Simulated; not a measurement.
# Pt4K4, r2SCAN: a self-consistent calculation at fixed positions

Program: an electronic-structure code (development build), plane waves with its own PAW datasets. The cell is a known structure type with other elements put in, then strained and with its atoms displaced. It was generated, and needn't be a real material.

## Input

Lengths are in Å, energies in eV and positions fractional. Keys for the starting density, mixing and convergence are left out.

```yaml
crystal:
  lattice:
    - [7.053024, 0.010441, 0.039145]
    - [0.009848, 6.813025, -0.083298]
    - [0.023776, -0.053641, 4.327934]
  atoms:
    - { symbol: Pt, position: [0.197846, 0.979692, 0.245323] }
    - { symbol: Pt, position: [0.80793, 0.991773, 0.738464] }
    - { symbol: Pt, position: [0.692147, 0.483756, 0.755364] }
    - { symbol: Pt, position: [0.317771, 0.504683, 0.276557] }
    - { symbol: K, position: [0.602972, 0.189179, 0.231706] }
    - { symbol: K, position: [0.407208, 0.821917, 0.771918] }
    - { symbol: K, position: [0.085396, 0.299705, 0.750893] }
    - { symbol: K, position: [0.922096, 0.699912, 0.237814] }
kpoints:
  mp_grid: { grid: [3, 3, 4], shift: [0.0, 0.0, 0.0] }
magnetization:
  spin_polarized: false
scf:
  occupations: { method: fermi_dirac }
  lower_state_search: "off"
hamiltonian:
  pseudopotentials: { kind: paw }
  xc: r2scan
basis:
  ecutwfc: 500
```

## Result

- Free energy: -56310.7896 eV per cell, -7038.8487 eV per atom (its zero depends on the PAW datasets)
- Energy extrapolated to zero smearing: -56310.6797 eV per cell
- Valence electrons: 108
- k-points at the start of the run: 19
- Spin: not polarised

Electrons near each atom are the smooth valence density's integral over a sphere (radii in Å: Pt 1.40, K 1.40). The spheres may overlap, only waves up to 11 Å⁻¹ are summed, and the values aren't ionic charges.

| Atom | Electrons |
|---|---|
| Pt 1 | 16.85 |
| Pt 2 | 16.84 |
| Pt 3 | 16.79 |
| Pt 4 | 16.78 |
| K 5 | 8.00 |
| K 6 | 8.01 |
| K 7 | 7.97 |
| K 8 | 8.00 |

Long-wave Fourier components of the smooth valence density, as its integral over the cell times exp(-iG·r), in electrons:

| h k l | d, Å | Re | Im |
|---|---|---|---|
| 1 0 0 | 7.053 | -0.64 | 0.29 |
| 0 1 0 | 6.811 | 1.45 | 1.52 |
| 1 1 0 | 4.907 | 16.9 | 0.92 |
| 1 -1 0 | 4.892 | 9.44 | -1.72 |
| 0 0 1 | 4.327 | -0.31 | 0.15 |
| 1 0 1 | 3.706 | -35.6 | 2.07 |
| 0 1 -1 | 3.694 | -1.60 | 0.06 |
| 1 0 -1 | 3.670 | 34.8 | 0.50 |
| 0 1 1 | 3.612 | 4.74 | 0.70 |
| 2 0 0 | 3.526 | -27.2 | 1.27 |
| 0 2 0 | 3.406 | 31.5 | 6.59 |
| 1 -1 1 | 3.283 | -18.5 | -2.40 |
| 1 1 -1 | 3.262 | -17.9 | -0.85 |
| 1 1 1 | 3.229 | 16.1 | -5.31 |

This state isn't known to be the ground state.
